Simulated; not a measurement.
# PdC, LDA with spin-orbit coupling: a self-consistent calculation at fixed positions

Program: an electronic-structure code (development build), plane waves with its own PAW datasets. The cell is a known structure type with other elements put in, then strained and with its atoms displaced. It was generated, and needn't be a real material.

## Input

Lengths are in Å, energies in eV and positions fractional. Keys for the starting density, mixing and convergence are left out.

```yaml
crystal:
  lattice:
    - [-0.046128, 2.048056, 2.043908]
    - [2.103553, -0.042043, 2.039823]
    - [2.041513, 1.981931, 0.019996]
  atoms:
    - { symbol: Pd, position: [0.96635, 0.928395, 0.985197], spin: 1, spin_axis: [0.71748, 0.69654, 0.00703] }
    - { symbol: C, position: [0.513227, 0.449205, 0.409105] }
kpoints:
  mp_grid: { grid: [7, 7, 8], shift: [0.5, 0.5, 0.0] }
magnetization:
  noncollinear: true
  spin_orbit: true
scf:
  occupations: { method: methfessel_paxton, width: 0.06 }
hamiltonian:
  pseudopotentials: { kind: paw_fr }
  xc: lda
basis:
  ecutwfc: 420
```

## Result

- Free energy: -7086.1601 eV per cell, -3543.0801 eV per atom (its zero depends on the PAW datasets)
- Energy extrapolated to zero smearing: -7086.1601 eV per cell
- Valence electrons: 22
- k-points at the start of the run: 392
- Spin: spinor wavefunctions, with every site's spin moment under 0.01 μB

Electrons near each atom are the smooth valence density's integral over a sphere (radii in Å: Pd 1.40, C 1.06). The spheres may overlap, only waves up to 11 Å⁻¹ are summed, and the values aren't ionic charges.

| Atom | Electrons |
|---|---|
| Pd 1 | 18.45 |
| C 2 | 4.19 |

Long-wave Fourier components of the smooth valence density, as its integral over the cell times exp(-iG·r), in electrons:

| h k l | d, Å | Re | Im |
|---|---|---|---|
| 1 0 0 | 2.416 | 7.46 | 2.16 |
| 0 1 0 | 2.408 | 6.79 | 3.55 |
| 1 1 1 | 2.345 | 5.49 | 5.03 |
| 0 0 1 | 2.315 | 7.55 | -0.11 |
| 0 1 1 | 2.093 | 7.59 | 5.10 |
| 1 0 1 | 2.034 | 8.29 | 2.84 |
| 1 1 0 | 2.032 | 7.15 | 4.93 |
| 1 -1 0 | 1.498 | 4.50 | -1.17 |
| 1 2 1 | 1.464 | 1.60 | 4.07 |
| 1 0 -1 | 1.452 | 4.13 | 0.20 |
| 2 1 1 | 1.446 | 2.47 | 3.40 |
| 0 1 -1 | 1.429 | 3.81 | 1.18 |
| 1 1 2 | 1.422 | 2.47 | 3.10 |
| 0 2 1 | 1.276 | 1.28 | 2.00 |

This state isn't known to be the ground state.
